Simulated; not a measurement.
# PdCe, PBEsol: a self-consistent calculation at fixed positions

Program: an electronic-structure code (development build), plane waves with its own PAW datasets. The cell is a known structure type with other elements put in, at an estimated volume. It was generated, and needn't be a real material.

## Input

Lengths are in Å, energies in eV and positions fractional. Keys for the starting density, mixing and convergence are left out.

```yaml
crystal:
  lattice:
    - [0.0, 2.939429, 2.939429]
    - [2.939429, 0.0, 2.939429]
    - [2.939429, 2.939429, 0.0]
  atoms:
    - { symbol: Pd, position: [0.5, 0.5, 0.5] }
    - { symbol: Ce, position: [0.0, 0.0, 0.0] }
kpoints:
  mp_grid: { grid: [5, 5, 5], shift: [0.0, 0.0, 0.0] }
magnetization:
  spin_polarized: false
scf:
  occupations: { method: fermi_dirac, width: 0.0889 }
  lower_state_search: "off"
hamiltonian:
  pseudopotentials: { kind: paw }
  xc: pbesol
basis:
  ecutwfc: 420
```

## Result

- Free energy: -13392.4512 eV per cell, -6696.2256 eV per atom (its zero depends on the PAW datasets)
- Energy extrapolated to zero smearing: -13392.3660 eV per cell
- Valence electrons: 30
- k-points at the start of the run: 10
- Spin: not polarised

Electrons near each atom are the smooth valence density's integral over a sphere (radii in Å: Pd 1.40, Ce 1.40). The spheres may overlap, only waves up to 11 Å⁻¹ are summed, and the values aren't ionic charges.

| Atom | Electrons |
|---|---|
| Pd 1 | 17.36 |
| Ce 2 | 9.34 |

Long-wave Fourier components of the smooth valence density, as the integral over the cell of the density times exp(-iG·r), in electrons:

| h k l | d, Å | Re | Im |
|---|---|---|---|
| 1 1 1 | 3.394 | -7.23 | 0.00 |
| 0 0 1 | 3.394 | -7.23 | 0.00 |
| 0 1 0 | 3.394 | -7.23 | 0.00 |
| 1 0 0 | 3.394 | -7.23 | 0.00 |
| 0 1 1 | 2.939 | 15.8 | 0.00 |
| 1 0 1 | 2.939 | 15.8 | 0.00 |
| 1 1 0 | 2.939 | 15.8 | 0.00 |
| 1 1 2 | 2.079 | 9.59 | 0.00 |
| 1 -1 0 | 2.079 | 9.59 | 0.00 |
| 0 1 -1 | 2.079 | 9.59 | 0.00 |
| 1 0 -1 | 2.079 | 9.59 | 0.00 |
| 1 2 1 | 2.079 | 9.59 | 0.00 |
| 2 1 1 | 2.079 | 9.59 | 0.00 |
| 0 2 1 | 1.772 | -5.23 | 0.00 |

This state isn't known to be the ground state. Spin polarisation was switched off, and a magnetic state may lie much lower.
